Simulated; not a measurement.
# FeF5Rb2Na, PBE: a self-consistent calculation at fixed positions

Program: an electronic-structure code (development build), plane waves with its own PAW datasets. The cell is a crystal's, with a point defect. It was generated, and needn't be a real material.

## Input

Lengths are in Å, energies in eV and positions fractional. Keys for the starting density, mixing and convergence are left out.

```yaml
crystal:
  lattice:
    - [0.022427, 4.470797, 4.507581]
    - [4.340858, 0.119701, 4.410307]
    - [4.327997, 4.360662, 0.132562]
  atoms:
    - { symbol: Fe, position: [0.00863, 0.993559, 0.993766] }
    - { symbol: F, position: [0.770733, 0.219531, 0.234379] }
    - { symbol: F, position: [0.216367, 0.778063, 0.236697] }
    - { symbol: F, position: [0.766062, 0.231001, 0.762001] }
    - { symbol: F, position: [0.209921, 0.23741, 0.789881] }
    - { symbol: F, position: [0.808251, 0.74561, 0.229248] }
    - { symbol: Rb, position: [0.217794, 0.271378, 0.261406] }
    - { symbol: Rb, position: [0.733248, 0.791665, 0.722637] }
    - { symbol: Na, position: [0.503668, 0.475739, 0.511577] }
kpoints:
  mp_grid: { grid: [4, 4, 4], shift: [0.5, 0.0, 0.0] }
magnetization:
  spin_polarized: false
scf:
  occupations: { method: gaussian, width: 0.2128 }
  lower_state_search: "off"
hamiltonian:
  pseudopotentials: { kind: paw }
  xc: pbe
total_charge: -2
basis:
  ecutwfc: 420
```

## Result

- Free energy: -16536.4210 eV per cell, -1837.3801 eV per atom (its zero depends on the PAW datasets)
- Energy extrapolated to zero smearing: -16536.4171 eV per cell
- Valence electrons: 80
- k-points at the start of the run: 32
- Spin: not polarised

Electrons near each atom are the smooth valence density's integral over a sphere (radii in Å: Fe 1.40, F 0.96, Rb 1.40, Na 1.40). The spheres may overlap, only waves up to 11 Å⁻¹ are summed, and the values aren't ionic charges.

| Atom | Electrons |
|---|---|
| Fe 1 | 16.08 |
| F 2 | 6.73 |
| F 3 | 6.72 |
| F 4 | 6.72 |
| F 5 | 6.73 |
| F 6 | 6.73 |
| Rb 7 | 7.52 |
| Rb 8 | 7.52 |
| Na 9 | 8.41 |

Long-wave Fourier components of the smooth valence density, as its integral over the cell times exp(-iG·r), in electrons:

| h k l | d, Å | Re | Im |
|---|---|---|---|
| 1 1 1 | 5.135 | 10.5 | -6.35 |
| 1 0 0 | 5.100 | 13.7 | 5.62 |
| 0 1 0 | 4.952 | 10.6 | -6.93 |
| 0 0 1 | 4.933 | 8.74 | -5.30 |
| 1 1 0 | 4.388 | 16.4 | 2.06 |
| 1 0 1 | 4.351 | 16.1 | -5.74 |
| 0 1 1 | 4.323 | 27.9 | 1.30 |
| 2 1 1 | 3.174 | 12.1 | 1.73 |
| 1 2 1 | 3.092 | 21.4 | -1.17 |
| 1 1 2 | 3.070 | 21.3 | -2.00 |
| 1 0 -1 | 3.067 | 22.3 | 1.86 |
| 1 -1 0 | 3.064 | 20.7 | 0.28 |
| 0 1 -1 | 3.012 | 10.1 | -0.90 |
| 2 2 1 | 2.686 | 2.69 | -5.70 |

This state isn't known to be the ground state.
